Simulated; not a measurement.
# F6Hg2Cs2, PBE: a self-consistent calculation at fixed positions

Program: an electronic-structure code (development build), plane waves with its own PAW datasets. The cell is a known structure type with other elements put in, then strained and with its atoms displaced. It was generated, and needn't be a real material.

## Input

Lengths are in Å, energies in eV and positions fractional. Keys for the starting density, mixing and convergence are left out.

```yaml
crystal:
  lattice:
    - [-3.203895, 3.210492, 4.210736]
    - [3.199246, -3.197869, 4.197581]
    - [3.206742, 3.200716, -4.201122]
  atoms:
    - { symbol: F, position: [0.742827, 0.224607, 0.961202] }
    - { symbol: F, position: [0.230387, 0.282019, 0.502215] }
    - { symbol: F, position: [0.283227, 0.774978, 0.05318] }
    - { symbol: F, position: [0.76684, 0.738246, 0.514912] }
    - { symbol: Hg, position: [0.494455, 0.00152, 0.500927] }
    - { symbol: Hg, position: [0.000191, 0.500274, 0.500835] }
    - { symbol: Cs, position: [0.261664, 0.249033, 0.995202] }
    - { symbol: Cs, position: [0.765249, 0.745012, 0.996656] }
    - { symbol: F, position: [0.751169, 0.250781, 0.514128] }
    - { symbol: F, position: [0.265331, 0.766424, 0.512335] }
kpoints:
  mp_grid: { grid: [4, 4, 4], shift: [0.0, 0.5, 0.5] }
magnetization:
  spin_polarized: false
scf:
  occupations: { method: fermi_dirac }
  lower_state_search: "off"
hamiltonian:
  pseudopotentials: { kind: paw }
  xc: pbe
basis:
  ecutwfc: 420
```

## Result

- Free energy: -43819.9361 eV per cell, -4381.9936 eV per atom (its zero depends on the PAW datasets)
- Energy extrapolated to zero smearing: -43819.9357 eV per cell
- Valence electrons: 100
- k-points at the start of the run: 32
- Spin: not polarised

Electrons near each atom are the smooth valence density's integral over a sphere (radii in Å: F 0.96, Hg 1.40, Cs 1.40). The spheres may overlap, only waves up to 11 Å⁻¹ are summed, and the values aren't ionic charges.

| Atom | Electrons |
|---|---|
| F 1 | 6.71 |
| F 2 | 6.71 |
| F 3 | 6.72 |
| F 4 | 6.69 |
| Hg 5 | 18.88 |
| Hg 6 | 18.67 |
| Cs 7 | 6.71 |
| Cs 8 | 6.72 |
| F 9 | 6.74 |
| F 10 | 6.75 |

Long-wave Fourier components of the smooth valence density, as the integral over the cell of the density times exp(-iG·r), in electrons:

| h k l | d, Å | Re | Im |
|---|---|---|---|
| 1 0 0 | 5.106 | -0.59 | -0.41 |
| 1 0 -1 | 5.098 | 1.86 | 0.47 |
| 0 1 0 | 5.093 | 0.76 | -0.05 |
| 0 1 -1 | 5.091 | -0.31 | -0.01 |
| 0 0 1 | 4.534 | -34.2 | 1.65 |
| 1 -1 0 | 4.529 | -34.2 | 0.10 |
| 1 1 -1 | 4.204 | 33.5 | 1.24 |
| 1 -1 1 | 3.206 | 22.5 | 0.22 |
| 1 -1 -1 | 3.203 | 22.4 | -0.13 |
| 2 0 -1 | 3.086 | -20.8 | 2.09 |
| 1 1 0 | 3.085 | -21.2 | -1.29 |
| 1 1 -2 | 3.081 | -21.1 | 0.36 |
| 0 2 -1 | 3.077 | -21.3 | -1.50 |
| 1 0 1 | 2.716 | -5.22 | 0.96 |

This state isn't known to be the ground state.
